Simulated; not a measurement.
# Mn2C2O6, PBE: a self-consistent calculation at fixed positions

Program: an electronic-structure code (development build), plane waves with its own PAW datasets. The cell is strained, with displaced atoms. It was generated, and needn't be a real material.

## Input

Lengths are in Å, energies in eV and positions fractional. Keys for the starting density, mixing and convergence are left out.

```yaml
crystal:
  lattice:
    - [4.686805, -0.063878, 0.038362]
    - [-2.398722, 4.075175, -0.07819]
    - [0.078786, -2.769921, 5.116885]
  atoms:
    - { symbol: Mn, position: [0.003088, 0.000143, 0.000546] }
    - { symbol: Mn, position: [0.497425, 0.005025, 0.502618] }
    - { symbol: C, position: [0.25554, 0.503763, 0.753612] }
    - { symbol: C, position: [0.747288, 0.498344, 0.252791] }
    - { symbol: O, position: [0.518194, 0.494933, 0.750188] }
    - { symbol: O, position: [0.253483, 0.769184, 0.745259] }
    - { symbol: O, position: [0.98522, 0.240764, 0.751814] }
    - { symbol: O, position: [0.477655, 0.494877, 0.245963] }
    - { symbol: O, position: [0.748247, 0.225975, 0.247781] }
    - { symbol: O, position: [0.02042, 0.769198, 0.247278] }
kpoints:
  mp_grid: { grid: [5, 5, 4], shift: [0.0, 0.0, 0.0] }
magnetization:
  spin_polarized: false
scf:
  occupations: { method: fermi_dirac }
  lower_state_search: "off"
hamiltonian:
  pseudopotentials: { kind: paw }
  xc: pbe
basis:
  ecutwfc: 420
```

## Result

- Free energy: -11698.7258 eV per cell, -1169.8726 eV per atom (its zero depends on the PAW datasets)
- Energy extrapolated to zero smearing: -11698.5074 eV per cell
- Valence electrons: 74
- k-points at the start of the run: 51
- Spin: not polarised

Electrons near each atom are the smooth valence density's integral over a sphere (radii in Å: Mn 1.40, C 1.06, O 0.95). The spheres may overlap, only waves up to 11 Å⁻¹ are summed, and the values aren't ionic charges.

| Atom | Electrons |
|---|---|
| Mn 1 | 14.37 |
| Mn 2 | 14.38 |
| C 3 | 6.37 |
| C 4 | 6.18 |
| O 5 | 6.02 |
| O 6 | 5.97 |
| O 7 | 6.04 |
| O 8 | 6.01 |
| O 9 | 5.97 |
| O 10 | 5.98 |

Long-wave Fourier components of the smooth valence density, as its integral over the cell times exp(-iG·r), in electrons:

| h k l | d, Å | Re | Im |
|---|---|---|---|
| 0 0 1 | 5.075 | 0.23 | 0.17 |
| 0 1 -1 | 3.934 | -0.10 | 0.49 |
| 1 -1 0 | 3.932 | -0.18 | -0.77 |
| 1 0 0 | 3.874 | -0.26 | -0.73 |
| 1 -1 1 | 3.655 | 10.9 | 0.04 |
| 1 0 -1 | 3.547 | 10.5 | 0.38 |
| 0 1 0 | 3.527 | 10.4 | -0.66 |
| 0 1 -2 | 2.812 | 29.8 | 0.34 |
| 1 0 1 | 2.759 | 29.7 | -0.20 |
| 1 -1 -1 | 2.751 | 29.7 | 0.70 |
| 0 0 2 | 2.538 | -8.24 | -0.82 |
| 1 -1 2 | 2.479 | -0.09 | -0.25 |
| 1 0 -2 | 2.425 | 0.35 | -0.47 |
| 0 1 1 | 2.399 | -0.09 | -0.11 |

This state isn't known to be the ground state.
